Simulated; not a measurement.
# Br2H4C6, r2SCAN: a self-consistent calculation at fixed positions

Program: an electronic-structure code (development build), plane waves with its own PAW datasets. The cell is a known structure type with other elements put in, at an estimated volume. It was generated, and needn't be a real material.

## Input

Lengths are in Å, energies in eV and positions fractional. Keys for the starting density, mixing and convergence are left out.

```yaml
crystal:
  lattice:
    - [4.389968, 3.727677, 0.0]
    - [4.389968, -3.727677, 0.0]
    - [0.662408, 0.0, -4.916722]
  atoms:
    - { symbol: Br, position: [0.23788, 0.23788, 0.38996] }
    - { symbol: Br, position: [0.76212, 0.76212, 0.61004] }
    - { symbol: H, position: [0.79381, 0.40925, 0.16995] }
    - { symbol: H, position: [0.59075, 0.20619, 0.83005] }
    - { symbol: H, position: [0.20619, 0.59075, 0.83005] }
    - { symbol: H, position: [0.40925, 0.79381, 0.16995] }
    - { symbol: C, position: [0.1071, 0.1071, 0.1751] }
    - { symbol: C, position: [0.8929, 0.8929, 0.8249] }
    - { symbol: C, position: [0.89744, 0.2079, 0.0866] }
    - { symbol: C, position: [0.7921, 0.10256, 0.9134] }
    - { symbol: C, position: [0.10256, 0.7921, 0.9134] }
    - { symbol: C, position: [0.2079, 0.89744, 0.0866] }
kpoints:
  mp_grid: { grid: [3, 3, 4], shift: [0.5, 0.5, 0.0] }
magnetization:
  spin_polarized: false
scf:
  occupations: { method: fermi_dirac, width: 0.0124 }
  lower_state_search: "off"
hamiltonian:
  pseudopotentials: { kind: paw }
  xc: r2scan
basis:
  ecutwfc: 500
```

## Result

- Free energy: -7154.9948 eV per cell, -596.2496 eV per atom (its zero depends on the PAW datasets)
- Energy extrapolated to zero smearing: -7154.9948 eV per cell
- Valence electrons: 42
- k-points at the start of the run: 14
- Spin: not polarised

Electrons near each atom are the smooth valence density's integral over a sphere (radii in Å: Br 1.40, H 0.66, C 1.06). The spheres may overlap, only waves up to 11 Å⁻¹ are summed, and the values aren't ionic charges.

| Atom | Electrons |
|---|---|
| Br 1 | 6.61 |
| Br 2 | 6.61 |
| H 3 | 0.67 |
| H 4 | 0.67 |
| H 5 | 0.67 |
| H 6 | 0.67 |
| C 7 | 5.04 |
| C 8 | 5.04 |
| C 9 | 4.71 |
| C 10 | 4.71 |
| C 11 | 4.71 |
| C 12 | 4.71 |

Long-wave Fourier components of the smooth valence density, as its integral over the cell times exp(-iG·r), in electrons:

| h k l | d, Å | Re | Im |
|---|---|---|---|
| 0 1 0 | 5.662 | 12.4 | 0.00 |
| 1 0 0 | 5.662 | 12.4 | 0.00 |
| 0 0 1 | 4.917 | 7.88 | 0.00 |
| 1 1 0 | 4.351 | 2.88 | 0.00 |
| 0 1 1 | 3.883 | -2.62 | 0.00 |
| 1 0 1 | 3.883 | -2.62 | 0.00 |
| 1 -1 0 | 3.728 | 6.69 | 0.00 |
| 0 1 -1 | 3.562 | 14.2 | 0.00 |
| 1 0 -1 | 3.562 | 14.2 | 0.00 |
| 1 1 1 | 3.498 | 3.08 | 0.00 |
| 1 1 -1 | 3.062 | 21.2 | 0.00 |
| 1 -1 1 | 2.970 | -5.97 | 0.00 |
| 1 -1 -1 | 2.970 | -5.97 | 0.00 |
| 0 2 0 | 2.831 | -7.05 | 0.00 |

This state isn't known to be the ground state.
